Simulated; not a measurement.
# Na4O8Ge2Co2, PBE: a self-consistent calculation at fixed positions

Program: an electronic-structure code (development build), plane waves with its own PAW datasets. The cell is a crystal's, with a point defect. It was generated, and needn't be a real material.

## Input

Lengths are in Å, energies in eV and positions fractional. Keys for the starting density, mixing and convergence are left out.

```yaml
crystal:
  lattice:
    - [5.195581, 0.010136, -0.016466]
    - [0.01266, 7.145917, 0.027337]
    - [-0.017326, 0.021348, 5.524114]
  atoms:
    - { symbol: Na, position: [0.492458, 0.232879, 0.307089] }
    - { symbol: Na, position: [0.967723, 0.749322, 0.673] }
    - { symbol: O, position: [0.903459, 0.236563, 0.367252] }
    - { symbol: O, position: [0.38825, 0.716741, 0.644169] }
    - { symbol: O, position: [0.414354, 0.579647, 0.14292] }
    - { symbol: O, position: [0.908187, 0.06517, 0.875501] }
    - { symbol: O, position: [0.376794, 0.968509, 0.19186] }
    - { symbol: Ge, position: [0.850734, 0.453152, 0.792866] }
    - { symbol: Na, position: [0.013153, 0.527941, 0.188143] }
    - { symbol: Na, position: [0.413925, 0.005153, 0.834872] }
    - { symbol: Co, position: [0.005904, 0.98264, 0.22732], spin: 3.0 }
    - { symbol: Co, position: [0.481682, 0.505588, 0.764395], spin: 3.0 }
    - { symbol: O, position: [0.822177, 0.793684, 0.283823] }
    - { symbol: O, position: [0.323338, 0.265573, 0.688314] }
    - { symbol: O, position: [0.013865, 0.24295, 0.686976] }
    - { symbol: Ge, position: [0.498979, 0.738173, 0.309137] }
kpoints:
  mp_grid: { grid: [4, 3, 3], shift: [0.0, 0.5, 0.0] }
magnetization:
  spin_polarized: true
scf:
  occupations: { method: fermi_dirac }
hamiltonian:
  pseudopotentials: { kind: paw }
  xc: pbe
total_charge: 1
basis:
  ecutwfc: 420
```

## Result

- Free energy: -29322.7604 eV per cell, -1832.6725 eV per atom (its zero depends on the PAW datasets)
- Energy extrapolated to zero smearing: -29322.6874 eV per cell
- Valence electrons: 145
- k-points at the start of the run: 19
- Spin: collinear
- Total spin moment of the cell: about 5.0 μB

Electrons near each atom are the smooth valence density's integral over a sphere (radii in Å: Na 1.40, O 0.95, Ge 1.40, Co 1.39). The spheres may overlap, only waves up to 11 Å⁻¹ are summed, and the values aren't ionic charges. The spin moments are the program's own, from other spheres that don't overlap.

| Atom | Electrons | Spin moment, μB |
|---|---|---|
| Na 1 | 8.55 | 0.00 |
| Na 2 | 8.59 | 0.00 |
| O 3 | 5.45 | 0.39 |
| O 4 | 5.74 | 0.09 |
| O 5 | 5.94 | 0.04 |
| O 6 | 5.43 | 0.03 |
| O 7 | 5.71 | 0.15 |
| Ge 8 | 13.76 | -0.04 |
| Na 9 | 8.62 | 0.00 |
| Na 10 | 8.70 | 0.00 |
| Co 11 | 17.18 | 2.27 |
| Co 12 | 17.63 | 1.26 |
| O 13 | 5.90 | 0.14 |
| O 14 | 5.52 | 0.08 |
| O 15 | 5.50 | -0.02 |
| Ge 16 | 15.36 | 0.01 |

Long-wave Fourier components of the smooth valence density, as its integral over the cell times exp(-iG·r), in electrons:

| h k l | d, Å | Re | Im |
|---|---|---|---|
| 0 1 0 | 7.146 | -5.94 | 8.15 |
| 0 0 1 | 5.524 | -0.05 | -1.01 |
| 1 0 0 | 5.196 | -2.50 | -0.62 |
| 0 1 1 | 4.387 | 14.6 | -27.8 |
| 0 1 -1 | 4.354 | -11.8 | 24.8 |
| 1 1 0 | 4.210 | 15.5 | -15.8 |
| 1 -1 0 | 4.195 | 13.8 | 1.90 |
| 1 0 -1 | 3.796 | 2.29 | 5.80 |
| 1 0 1 | 3.773 | 2.13 | -6.84 |
| 0 2 0 | 3.573 | 12.6 | -3.89 |
| 1 -1 -1 | 3.356 | -11.8 | -2.11 |
| 1 1 -1 | 3.349 | -4.77 | -1.06 |
| 1 1 1 | 3.347 | 5.78 | -2.45 |
| 1 -1 1 | 3.325 | 4.59 | -5.35 |

This state isn't known to be the ground state.
